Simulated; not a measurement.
# NaScSe2, r2SCAN: a self-consistent calculation at fixed positions

Program: an electronic-structure code (development build), plane waves with its own PAW datasets. The cell matches entry 7062019 of the Crystallography Open Database, at 0.983 times its volume per atom.

## Input

Lengths are in Å, energies in eV and positions fractional. Keys for the starting density, mixing and convergence are left out.

```yaml
crystal:
  lattice:
    - [1.948409, 3.374744, 0.0]
    - [-1.948409, 3.374744, 0.0]
    - [0.0, -2.249826, 6.863426]
  atoms:
    - { symbol: Na, position: [0.0, 0.0, 0.0] }
    - { symbol: Sc, position: [0.5, 0.5, 0.5] }
    - { symbol: Se, position: [0.23958, 0.23958, 0.71874] }
    - { symbol: Se, position: [0.76042, 0.76042, 0.28126] }
kpoints:
  mp_grid: { grid: [5, 5, 3], shift: [0.0, 0.0, 0.5] }
magnetization:
  spin_polarized: false
scf:
  occupations: { method: cold, width: 0.286 }
  lower_state_search: "off"
hamiltonian:
  pseudopotentials: { kind: paw }
  xc: r2scan
basis:
  ecutwfc: 500
```

## Result

- Free energy: -14592.8315 eV per cell, -3648.2079 eV per atom (its zero depends on the PAW datasets)
- Energy extrapolated to zero smearing: -14592.8315 eV per cell
- Valence electrons: 52
- k-points at the start of the run: 24
- Spin: not polarised

Electrons near each atom are the smooth valence density's integral over a sphere (radii in Å: Na 1.40, Sc 1.40, Se 1.40). The spheres may overlap, only waves up to 11 Å⁻¹ are summed, and the values aren't ionic charges.

| Atom | Electrons |
|---|---|
| Na 1 | 8.23 |
| Sc 2 | 9.49 |
| Se 3 | 15.21 |
| Se 4 | 15.21 |

Long-wave Fourier components of the smooth valence density, as its integral over the cell times exp(-iG·r), in electrons:

| h k l | d, Å | Re | Im |
|---|---|---|---|
| 0 0 1 | 6.863 | -7.05 | 0.00 |
| 0 0 2 | 3.432 | -8.07 | 0.00 |
| 1 0 0 | 3.330 | 1.69 | 0.00 |
| 0 1 0 | 3.330 | 1.69 | 0.00 |
| 1 1 -1 | 3.330 | 1.69 | 0.00 |
| 1 0 -1 | 3.207 | -9.28 | 0.00 |
| 0 1 -1 | 3.207 | -9.28 | 0.00 |
| 1 1 0 | 3.207 | -9.28 | 0.00 |
| 1 0 1 | 2.822 | 32.7 | 0.00 |
| 1 1 -2 | 2.822 | 32.7 | 0.00 |
| 0 1 1 | 2.822 | 32.7 | 0.00 |
| 0 1 -2 | 2.610 | 7.14 | 0.00 |
| 1 0 -2 | 2.610 | 7.14 | 0.00 |
| 1 1 1 | 2.610 | 7.14 | 0.00 |

This state isn't known to be the ground state.
